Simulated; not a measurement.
# BaAs2Cu2O8, r2SCAN: a self-consistent calculation at fixed positions

Program: an electronic-structure code (development build), plane waves with its own PAW datasets. The cell is a known structure type with other elements put in, at an estimated volume. It was generated, and needn't be a real material.

## Input

Lengths are in Å, energies in eV and positions fractional. Keys for the starting density, mixing and convergence are left out.

```yaml
crystal:
  lattice:
    - [5.05116986, 0.0, 0.0]
    - [-2.52558442, 4.37444588, 0.0]
    - [-2.52558442, 1.45814829, 8.03896889]
  atoms:
    - { symbol: Ba, position: [0.0, 0.0, 0.0] }
    - { symbol: As, position: [0.427, 0.573, 0.281] }
    - { symbol: As, position: [0.573, 0.427, 0.719] }
    - { symbol: Cu, position: [0.167, 0.833, 0.501] }
    - { symbol: Cu, position: [0.833, 0.167, 0.499] }
    - { symbol: O, position: [0.355, 0.645, 0.065] }
    - { symbol: O, position: [0.645, 0.355, 0.935] }
    - { symbol: O, position: [0.441, 0.215, 0.339] }
    - { symbol: O, position: [0.785, 0.887, 0.339] }
    - { symbol: O, position: [0.113, 0.559, 0.339] }
    - { symbol: O, position: [0.559, 0.785, 0.661] }
    - { symbol: O, position: [0.215, 0.113, 0.661] }
    - { symbol: O, position: [0.887, 0.441, 0.661] }
kpoints:
  mp_grid: { grid: [4, 4, 3], shift: [0.0, 0.0, 0.0] }
magnetization:
  spin_polarized: false
scf:
  occupations: { method: fermi_dirac, width: 0.0374 }
  lower_state_search: "off"
hamiltonian:
  pseudopotentials: { kind: paw }
  xc: r2scan
basis:
  ecutwfc: 500
```

## Result

- Free energy: -33502.5082 eV per cell, -2577.1160 eV per atom (its zero depends on the PAW datasets)
- Energy extrapolated to zero smearing: -33502.4647 eV per cell
- Valence electrons: 126
- k-points at the start of the run: 26
- Spin: not polarised

Electrons near each atom are the smooth valence density's integral over a sphere (radii in Å: Ba 1.40, As 1.40, Cu 1.40, O 0.95). The spheres may overlap, only waves up to 11 Å⁻¹ are summed, and the values aren't ionic charges.

| Atom | Electrons |
|---|---|
| Ba 1 | 7.29 |
| As 2 | 15.95 |
| As 3 | 15.95 |
| Cu 4 | 18.51 |
| Cu 5 | 18.51 |
| O 6 | 5.70 |
| O 7 | 5.70 |
| O 8 | 5.72 |
| O 9 | 5.72 |
| O 10 | 5.72 |
| O 11 | 5.72 |
| O 12 | 5.72 |
| O 13 | 5.72 |

Long-wave Fourier components of the smooth valence density, as its integral over the cell times exp(-iG·r), in electrons:

| h k l | d, Å | Re | Im |
|---|---|---|---|
| 0 0 1 | 8.039 | -40.9 | 0.00 |
| 0 1 0 | 4.304 | -5.25 | 0.00 |
| 1 -1 -1 | 4.304 | -5.25 | 0.00 |
| 1 0 0 | 4.304 | -5.25 | 0.00 |
| 1 0 -1 | 4.112 | 0.43 | 0.00 |
| 0 1 1 | 4.112 | 0.43 | 0.00 |
| 1 -1 0 | 4.112 | 0.43 | 0.00 |
| 0 0 2 | 4.019 | 9.84 | 0.00 |
| 0 1 -1 | 3.541 | -25.6 | 0.00 |
| 1 0 1 | 3.541 | -25.6 | 0.00 |
| 1 -1 -2 | 3.541 | -25.6 | 0.00 |
| 1 0 -2 | 3.240 | 33.6 | 0.00 |
| 0 1 2 | 3.240 | 33.6 | 0.00 |
| 1 -1 1 | 3.240 | 33.6 | 0.00 |

This state isn't known to be the ground state.
